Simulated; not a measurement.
# HoSi2Cr2C, r2SCAN: a self-consistent calculation at fixed positions

Program: an electronic-structure code (development build), plane waves with its own PAW datasets. The cell is a known structure type with other elements put in, then strained and with its atoms displaced. It was generated, and needn't be a real material.

## Input

Lengths are in Å, energies in eV and positions fractional. Keys for the starting density, mixing and convergence are left out.

```yaml
crystal:
  lattice:
    - [3.886565, -0.0184, 0.042458]
    - [-0.0184, 3.842493, -0.006552]
    - [0.055924, -0.008629, 5.011323]
  atoms:
    - { symbol: Ho, position: [0.069692, 0.976665, 0.004305] }
    - { symbol: Si, position: [0.467654, 0.524314, 0.237861] }
    - { symbol: Si, position: [0.529896, 0.477768, 0.750261] }
    - { symbol: Cr, position: [0.02845, 0.5351, 0.4944] }
    - { symbol: Cr, position: [0.478267, 0.064657, 0.510202] }
    - { symbol: C, position: [0.984222, 0.069376, 0.457508] }
kpoints:
  mp_grid: { grid: [5, 5, 4], shift: [0.5, 0.0, 0.5] }
magnetization:
  spin_polarized: false
scf:
  occupations: { method: fermi_dirac }
  lower_state_search: standard
hamiltonian:
  pseudopotentials: { kind: paw }
  xc: r2scan
basis:
  ecutwfc: 500
```

## Result

- Free energy: -19622.9280 eV per cell, -3270.4880 eV per atom (its zero depends on the PAW datasets)
- Energy extrapolated to zero smearing: -19622.7300 eV per cell
- Valence electrons: 61
- k-points at the start of the run: 50
- Spin: not polarised

Electrons near each atom are the smooth valence density's integral over a sphere (radii in Å: Ho 1.40, Si 1.40, Cr 1.40, C 1.06). The spheres may overlap, only waves up to 11 Å⁻¹ are summed, and the values aren't ionic charges.

| Atom | Electrons |
|---|---|
| Ho 1 | 19.18 |
| Si 2 | 4.16 |
| Si 3 | 4.31 |
| Cr 4 | 14.72 |
| Cr 5 | 14.72 |
| C 6 | 4.12 |

Long-wave Fourier components of the smooth valence density, as its integral over the cell times exp(-iG·r), in electrons:

| h k l | d, Å | Re | Im |
|---|---|---|---|
| 0 0 1 | 5.010 | -9.46 | -1.00 |
| 1 0 0 | 3.886 | 13.3 | -9.98 |
| 0 1 0 | 3.842 | 13.8 | -0.84 |
| 1 0 1 | 3.104 | 9.66 | -5.09 |
| 0 1 -1 | 3.054 | 11.5 | 4.83 |
| 0 1 1 | 3.044 | 12.5 | 4.69 |
| 1 0 -1 | 3.038 | 10.6 | -1.09 |
| 1 -1 0 | 2.745 | -2.49 | -10.9 |
| 1 1 0 | 2.719 | -0.92 | 1.56 |
| 0 0 2 | 2.505 | 28.5 | -0.27 |
| 1 -1 1 | 2.426 | 23.5 | -3.48 |
| 1 1 1 | 2.403 | 23.9 | -8.89 |
| 1 -1 -1 | 2.389 | 21.9 | -1.89 |
| 1 1 -1 | 2.377 | 24.1 | -6.85 |

This state isn't known to be the ground state.
